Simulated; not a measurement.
# Lu6Sb2Fe, PBE0: a self-consistent calculation at fixed positions

Program: an electronic-structure code (development build), plane waves with its own PAW datasets. The cell is strained, with displaced atoms. It was generated, and needn't be a real material.

## Input

Lengths are in Å, energies in eV and positions fractional. Keys for the starting density, mixing and convergence are left out.

```yaml
crystal:
  lattice:
    - [8.120011, 0.001405, -0.034848]
    - [-4.058789, 7.069708, -0.024937]
    - [-0.01795, -0.025196, 4.253416]
  atoms:
    - { symbol: Lu, position: [0.577746, 0.943226, 0.55669] }
    - { symbol: Lu, position: [0.384812, 0.396516, 0.443313] }
    - { symbol: Lu, position: [0.998443, 0.583376, 0.380278] }
    - { symbol: Sb, position: [0.357895, 0.670965, 0.916809] }
    - { symbol: Sb, position: [0.657269, 0.308752, 0.911366] }
    - { symbol: Lu, position: [0.218564, 0.978426, 0.04255] }
    - { symbol: Lu, position: [0.749949, 0.720522, 0.001833] }
    - { symbol: Lu, position: [0.025885, 0.24216, 0.011789] }
    - { symbol: Fe, position: [0.987184, 0.031154, 0.453014] }
kpoints:
  mp_grid: { grid: [2, 2, 3], shift: [0, 0, 0] }
magnetization:
  spin_polarized: false
scf:
  occupations: { method: methfessel_paxton, width: 0.0784 }
hamiltonian:
  pseudopotentials: { kind: paw }
  xc: pbe0
basis:
  ecutwfc: 420
```

## Result

The hybrid ran on the mesh above. Its free energy and density were then corrected to a 3×3×4 mesh, by adding the change that a PBE run showed between the two meshes.

- Free energy: -105835.4801 eV per cell, -11759.4978 eV per atom (its zero depends on the PAW datasets)
- Valence electrons: 196
- k-points at the start of the run: 8
- Spin: not polarised

Electrons near each atom are the smooth valence density's integral over a sphere (radii in Å: Lu 1.40, Sb 1.40, Fe 1.40). The spheres may overlap, only waves up to 11 Å⁻¹ are summed, and the values aren't ionic charges.

| Atom | Electrons |
|---|---|
| Lu 1 | 22.86 |
| Lu 2 | 22.75 |
| Lu 3 | 22.73 |
| Sb 4 | 13.40 |
| Sb 5 | 13.19 |
| Lu 6 | 22.82 |
| Lu 7 | 22.81 |
| Lu 8 | 22.96 |
| Fe 9 | 15.61 |

Long-wave Fourier components of the smooth valence density, as its integral over the cell times exp(-iG·r), in electrons:

| h k l | d, Å | Re | Im |
|---|---|---|---|
| 0 1 0 | 7.070 | 6.63 | 4.68 |
| 1 0 0 | 7.042 | 11.9 | -5.49 |
| 1 -1 0 | 7.041 | 18.3 | 8.03 |
| 0 0 1 | 4.253 | 13.6 | -13.2 |
| 1 1 0 | 4.077 | -13.5 | -11.6 |
| 1 -2 0 | 4.076 | -8.42 | 15.7 |
| 2 -1 0 | 4.060 | -0.33 | -9.65 |
| 0 1 -1 | 3.664 | 6.21 | -7.60 |
| 1 0 -1 | 3.662 | 27.5 | 27.0 |
| 1 -1 -1 | 3.643 | 23.5 | -3.58 |
| 1 -1 1 | 3.638 | -4.52 | -22.6 |
| 0 1 1 | 3.625 | 5.08 | 11.4 |
| 1 0 1 | 3.619 | 2.45 | -25.5 |
| 0 2 0 | 3.535 | 8.75 | 4.00 |

This state isn't known to be the ground state.
